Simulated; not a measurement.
# Pt3Gd, PBE0: a self-consistent calculation at fixed positions

Program: an electronic-structure code (development build), plane waves with its own PAW datasets. The cell is a crystal's, with a point defect. It was generated, and needn't be a real material.

## Input

Lengths are in Å, energies in eV and positions fractional. Keys for the starting density, mixing and convergence are left out.

```yaml
crystal:
  lattice:
    - [4.093047, -0.018206, -0.006453]
    - [-0.018206, 4.133488, -0.007132]
    - [-0.006453, -0.007132, 4.140992]
  atoms:
    - { symbol: Pt, position: [0.04334, 0.51125, 0.513786] }
    - { symbol: Pt, position: [0.500292, 0.980975, 0.515255] }
    - { symbol: Gd, position: [0.514971, 0.490134, 0.942845], spin: 7.0 }
    - { symbol: Pt, position: [0.001001, 0.006223, 0.056249] }
kpoints:
  mp_grid: { grid: [3, 3, 3], shift: [0, 0, 0] }
magnetization:
  spin_polarized: true
scf:
  occupations: { method: fermi_dirac }
hamiltonian:
  pseudopotentials: { kind: paw }
  xc: pbe0
basis:
  ecutwfc: 420
```

## Result

The hybrid ran on the mesh above. Its free energy and density were then corrected to a 5×4×4 mesh, by adding the change that a PBE run showed between the two meshes.

- Free energy: -46903.8146 eV per cell, -11725.9536 eV per atom (its zero depends on the PAW datasets)
- Valence electrons: 72
- k-points at the start of the run: 14
- Spin: collinear
- Total spin moment of the cell: about 6.7 μB

Electrons near each atom are the smooth valence density's integral over a sphere (radii in Å: Pt 1.40, Gd 1.40). The spheres may overlap, only waves up to 11 Å⁻¹ are summed, and the values aren't ionic charges. The spin moments are the program's own, from other spheres that don't overlap.

| Atom | Electrons | Spin moment, μB |
|---|---|---|
| Pt 1 | 17.12 | -0.16 |
| Pt 2 | 17.10 | -0.16 |
| Gd 3 | 16.00 | 6.98 |
| Pt 4 | 17.05 | -0.16 |

Long-wave Fourier components of the smooth valence density, as the integral over the cell of the density times exp(-iG·r), in electrons:

| h k l | d, Å | Re | Im |
|---|---|---|---|
| 0 0 1 | 4.141 | -2.20 | 2.41 |
| 0 1 0 | 4.133 | 0.60 | 1.25 |
| 1 0 0 | 4.093 | 0.20 | -2.50 |
| 0 1 -1 | 2.930 | 0.66 | 4.18 |
| 1 -1 0 | 2.921 | -0.30 | 2.22 |
| 0 1 1 | 2.920 | 0.42 | -10.1 |
| 1 0 -1 | 2.916 | 0.98 | 11.0 |
| 1 0 1 | 2.906 | 0.78 | -3.69 |
| 1 1 0 | 2.896 | 0.21 | 1.51 |
| 1 -1 1 | 2.387 | 32.2 | -5.20 |
| 1 -1 -1 | 2.387 | 31.6 | -2.06 |
| 1 1 -1 | 2.378 | 31.7 | -0.93 |
| 1 1 1 | 2.368 | 31.2 | -3.90 |
| 0 0 2 | 2.071 | 23.6 | -2.45 |

This state isn't known to be the ground state. The atoms' spin moments are those before the correction to the finer mesh.
